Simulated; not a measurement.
# As2Pd2Sr, r2SCAN: a self-consistent calculation at fixed positions

Program: an electronic-structure code (development build), plane waves with its own PAW datasets. The cell is a known structure type with other elements put in, at an estimated volume. It was generated, and needn't be a real material.

## Input

Lengths are in Å, energies in eV and positions fractional. Keys for the starting density, mixing and convergence are left out.

```yaml
crystal:
  lattice:
    - [0.0, 4.34594, 0.0]
    - [4.34594, 0.0, 0.0]
    - [2.17297, 2.17297, -4.979744]
  atoms:
    - { symbol: As, position: [0.386, 0.386, 0.228] }
    - { symbol: As, position: [0.614, 0.614, 0.772] }
    - { symbol: Pd, position: [0.75, 0.25, 0.5] }
    - { symbol: Pd, position: [0.25, 0.75, 0.5] }
    - { symbol: Sr, position: [0.0, 0.0, 0.0] }
kpoints:
  mp_grid: { grid: [5, 5, 4], shift: [0.5, 0.5, 0.0] }
magnetization:
  spin_polarized: false
scf:
  occupations: { method: fermi_dirac, width: 0.0657 }
  lower_state_search: "off"
hamiltonian:
  pseudopotentials: { kind: paw }
  xc: r2scan
basis:
  ecutwfc: 500
```

## Result

- Free energy: -27259.7693 eV per cell, -5451.9539 eV per atom (its zero depends on the PAW datasets)
- Energy extrapolated to zero smearing: -27259.7583 eV per cell
- Valence electrons: 76
- k-points at the start of the run: 33
- Spin: not polarised

Electrons near each atom are the smooth valence density's integral over a sphere (radii in Å: As 1.40, Pd 1.40, Sr 1.40). The spheres may overlap, only waves up to 11 Å⁻¹ are summed, and the values aren't ionic charges.

| Atom | Electrons |
|---|---|
| As 1 | 14.42 |
| As 2 | 14.42 |
| Pd 3 | 17.45 |
| Pd 4 | 17.45 |
| Sr 5 | 8.09 |

Long-wave Fourier components of the smooth valence density, as its integral over the cell times exp(-iG·r), in electrons:

| h k l | d, Å | Re | Im |
|---|---|---|---|
| 0 0 1 | 4.980 | -19.8 | 0.00 |
| 0 1 0 | 3.983 | -11.6 | 0.00 |
| 0 1 1 | 3.983 | -11.6 | 0.00 |
| 1 0 0 | 3.983 | -11.6 | 0.00 |
| 1 0 1 | 3.983 | -11.6 | 0.00 |
| 1 1 1 | 3.073 | 1.29 | 0.00 |
| 1 -1 0 | 3.073 | 1.28 | 0.00 |
| 0 1 2 | 2.638 | 13.9 | 0.00 |
| 0 1 -1 | 2.638 | 13.9 | 0.00 |
| 1 0 2 | 2.638 | 13.9 | 0.00 |
| 1 0 -1 | 2.638 | 13.9 | 0.00 |
| 1 1 0 | 2.615 | 27.1 | 0.00 |
| 1 1 2 | 2.615 | 27.1 | 0.00 |
| 1 -1 1 | 2.615 | 27.1 | 0.00 |

This state isn't known to be the ground state.
